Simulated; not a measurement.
# I2NC5H3, PBE: a self-consistent calculation at fixed positions

Program: an electronic-structure code (development build), plane waves with its own PAW datasets. The cell is a slab in vacuum. It was generated, and needn't be a real material.

## Input

Lengths are in Å, energies in eV and positions fractional. Keys for the starting density, mixing and convergence are left out.

```yaml
crystal:
  lattice:
    - [9.188833, 0.0, 0.0]
    - [2.065728, 5.841983, 0.0]
    - [0.0, 0.0, 16.56980951]
  atoms:
    - { symbol: I, position: [0.652996, 0.264188, 0.50313391] }
    - { symbol: I, position: [0.356113, 0.961206, 0.50108173] }
    - { symbol: "N", position: [0.994866, 0.04632, 0.49329741] }
    - { symbol: C, position: [0.868616, 0.991114, 0.50134414] }
    - { symbol: C, position: [0.137864, 0.837691, 0.48971607] }
    - { symbol: C, position: [0.830744, 0.788875, 0.50188885] }
    - { symbol: C, position: [0.146094, 0.631311, 0.49238896] }
    - { symbol: H, position: [0.741178, 0.757569, 0.49444384] }
    - { symbol: H, position: [0.252183, 0.49214, 0.49851742] }
    - { symbol: C, position: [0.009888, 0.588043, 0.48690835] }
    - { symbol: H, position: [0.002267, 0.424193, 0.51309165] }
kpoints:
  mp_grid: { grid: [2, 3, 1], shift: [0.0, 0.0, 0.0] }
magnetization:
  spin_polarized: false
scf:
  occupations: { method: fermi_dirac }
hamiltonian:
  pseudopotentials: { kind: paw }
  xc: pbe
basis:
  ecutwfc: 420
```

## Result

- Free energy: -16706.3922 eV per cell, -1518.7629 eV per atom (its zero depends on the PAW datasets)
- Energy extrapolated to zero smearing: -16706.3922 eV per cell
- Valence electrons: 62
- k-points at the start of the run: 4
- Spin: not polarised

Electrons near each atom are the smooth valence density's integral over a sphere (radii in Å: I 1.40, N 1.02, C 1.06, H 0.66). The spheres may overlap, only waves up to 11 Å⁻¹ are summed, and the values aren't ionic charges.

| Atom | Electrons |
|---|---|
| I 1 | 15.14 |
| I 2 | 15.00 |
| N 3 | 5.25 |
| C 4 | 4.62 |
| C 5 | 4.40 |
| C 6 | 4.42 |
| C 7 | 5.04 |
| H 8 | 1.11 |
| H 9 | 0.88 |
| C 10 | 4.25 |
| H 11 | 0.81 |

Long-wave Fourier components of the smooth valence density, as its integral over the cell times exp(-iG·r), in electrons:

| h k l | d, Å | Re | Im |
|---|---|---|---|
| 0 0 1 | 16.570 | -60.7 | -0.42 |
| 1 0 0 | 8.663 | -0.49 | 0.66 |
| 0 0 2 | 8.285 | 57.1 | 0.79 |
| 1 0 1 | 7.677 | -0.08 | -1.54 |
| 1 0 -1 | 7.677 | 0.99 | 0.23 |
| 1 0 2 | 5.988 | 0.61 | 2.30 |
| 1 0 -2 | 5.988 | -1.39 | -1.04 |
| 0 1 0 | 5.842 | 16.2 | -1.19 |
| 1 1 0 | 5.827 | 10.0 | 3.97 |
| 0 0 3 | 5.523 | -51.8 | -1.09 |
| 0 1 1 | 5.510 | -15.3 | 1.28 |
| 0 1 -1 | 5.510 | -16.6 | 1.07 |
| 1 1 1 | 5.497 | -9.63 | -3.92 |
| 1 1 -1 | 5.497 | -10.1 | -3.87 |

This state isn't known to be the ground state.
